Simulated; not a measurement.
# Er2B6Mo2, r2SCAN: a self-consistent calculation at fixed positions

Program: an electronic-structure code (development build), plane waves with its own PAW datasets. The cell is strained, with displaced atoms. It was generated, and needn't be a real material.

## Input

Lengths are in Å, energies in eV and positions fractional. Keys for the starting density, mixing and convergence are left out.

```yaml
crystal:
  lattice:
    - [6.755912, -0.014952, -0.027968]
    - [-0.006939, 3.180716, -0.036407]
    - [-1.101345, -0.058678, 5.378464]
  atoms:
    - { symbol: Er, position: [0.288254, 0.273041, 0.836285] }
    - { symbol: Er, position: [0.709898, 0.739168, 0.154467] }
    - { symbol: B, position: [0.996396, 0.23943, 0.384153] }
    - { symbol: B, position: [0.000925, 0.689958, 0.606997] }
    - { symbol: Mo, position: [0.790621, 0.210118, 0.682023] }
    - { symbol: Mo, position: [0.241511, 0.756142, 0.296942] }
    - { symbol: B, position: [0.019648, 0.224359, 0.068884] }
    - { symbol: B, position: [0.009207, 0.738812, 0.938485] }
    - { symbol: B, position: [0.484053, 0.247752, 0.423262] }
    - { symbol: B, position: [0.536404, 0.721567, 0.622944] }
kpoints:
  mp_grid: { grid: [3, 6, 4], shift: [0.5, 0.5, 0.0] }
magnetization:
  spin_polarized: false
scf:
  occupations: { method: gaussian, width: 0.2288 }
  lower_state_search: standard
hamiltonian:
  pseudopotentials: { kind: paw }
  xc: r2scan
basis:
  ecutwfc: 500
```

## Result

- Free energy: -35072.3014 eV per cell, -3507.2301 eV per atom (its zero depends on the PAW datasets)
- Energy extrapolated to zero smearing: -35072.0006 eV per cell
- Valence electrons: 90
- k-points at the start of the run: 36
- Spin: not polarised

Electrons near each atom are the smooth valence density's integral over a sphere (radii in Å: Er 1.40, B 1.15, Mo 1.40). The spheres may overlap, only waves up to 11 Å⁻¹ are summed, and the values aren't ionic charges.

| Atom | Electrons |
|---|---|
| Er 1 | 20.26 |
| Er 2 | 20.17 |
| B 3 | 3.08 |
| B 4 | 3.16 |
| Mo 5 | 13.04 |
| Mo 6 | 12.91 |
| B 7 | 3.45 |
| B 8 | 3.44 |
| B 9 | 3.01 |
| B 10 | 2.94 |

Long-wave Fourier components of the smooth valence density, as its integral over the cell times exp(-iG·r), in electrons:

| h k l | d, Å | Re | Im |
|---|---|---|---|
| 1 0 0 | 6.613 | -0.74 | -0.55 |
| 0 0 1 | 5.373 | 9.29 | 0.43 |
| 1 0 -1 | 4.663 | -11.2 | -2.24 |
| 1 0 1 | 3.806 | 7.34 | 0.35 |
| 2 0 0 | 3.306 | -33.8 | 2.05 |
| 0 1 0 | 3.180 | -1.41 | 0.29 |
| 2 0 -1 | 3.115 | 4.77 | -3.06 |
| 1 -1 0 | 2.876 | 14.5 | 4.14 |
| 1 1 0 | 2.856 | -12.3 | 0.81 |
| 0 1 -1 | 2.764 | -33.7 | 2.11 |
| 0 1 1 | 2.710 | 29.6 | 1.57 |
| 1 0 -2 | 2.688 | -29.9 | 3.20 |
| 0 0 2 | 2.686 | -18.6 | -2.23 |
| 1 1 -1 | 2.644 | -9.10 | 0.78 |

This state isn't known to be the ground state.
